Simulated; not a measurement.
# DyRu2Si2, r2SCAN +U: a self-consistent calculation at fixed positions

Program: an electronic-structure code (development build), plane waves with its own PAW datasets. The cell is strained, with displaced atoms. It was generated, and needn't be a real material.

## Input

Lengths are in Å, energies in eV and positions fractional. Keys for the starting density, mixing and convergence are left out.

```yaml
crystal:
  lattice:
    - [0.00329, 4.146569, -0.027189]
    - [4.24389, 0.00329, 0.040489]
    - [2.077524, 2.105864, -4.846175]
  atoms:
    - { symbol: Dy, position: [0.959482, 0.066748, 0.966184] }
    - { symbol: Ru, position: [0.740235, 0.227286, 0.512782] }
    - { symbol: Ru, position: [0.206405, 0.748098, 0.475805] }
    - { symbol: Si, position: [0.281947, 0.378566, 0.284572] }
    - { symbol: Si, position: [0.643933, 0.594994, 0.715816] }
kpoints:
  mp_grid: { grid: [5, 5, 4], shift: [0.5, 0.5, 0.0] }
magnetization:
  spin_polarized: false
scf:
  occupations: { method: fermi_dirac }
hamiltonian:
  pseudopotentials: { kind: paw }
  xc: r2scan
  hubbard:
    projectors: all-electron-ortho-atomic
    sites: [{ species: Dy, l: f, u_eff: 5.53 }]
basis:
  ecutwfc: 500
```

## Result

- Free energy: -23674.1179 eV per cell, -4734.8236 eV per atom (its zero depends on the PAW datasets)
- Energy extrapolated to zero smearing: -23674.0602 eV per cell
- Valence electrons: 60
- k-points at the start of the run: 51
- Spin: not polarised

Electrons near each atom are the smooth valence density's integral over a sphere (radii in Å: Dy 1.40, Ru 1.40, Si 1.40). The spheres may overlap, only waves up to 11 Å⁻¹ are summed, and the values aren't ionic charges.

| Atom | Electrons |
|---|---|
| Dy 1 | 17.93 |
| Ru 2 | 15.71 |
| Ru 3 | 15.65 |
| Si 4 | 4.35 |
| Si 5 | 4.18 |

Eigenvalues of the Hubbard occupation matrices (for one spin):

- Dy 1 4f: 0.00 0.00 0.85 0.99 0.99 1.00 1.00

Long-wave Fourier components of the smooth valence density, as its integral over the cell times exp(-iG·r), in electrons:

| h k l | d, Å | Re | Im |
|---|---|---|---|
| 0 0 1 | 4.852 | -11.2 | 2.52 |
| 0 1 0 | 3.915 | 12.1 | -6.23 |
| 0 1 1 | 3.861 | 14.1 | -3.07 |
| 1 0 1 | 3.831 | 5.13 | 4.91 |
| 1 0 0 | 3.795 | 15.2 | 3.78 |
| 1 1 1 | 2.968 | -3.65 | -4.01 |
| 1 -1 0 | 2.963 | -7.17 | 6.47 |
| 0 1 -1 | 2.596 | 7.26 | -6.73 |
| 1 0 2 | 2.567 | 15.0 | 8.59 |
| 1 -1 1 | 2.554 | 22.9 | 10.6 |
| 0 1 2 | 2.549 | 9.72 | -0.27 |
| 1 1 0 | 2.537 | 26.4 | 2.00 |
| 1 0 -1 | 2.534 | 12.4 | 0.76 |
| 1 1 2 | 2.527 | 25.3 | 7.61 |

This state isn't known to be the ground state.
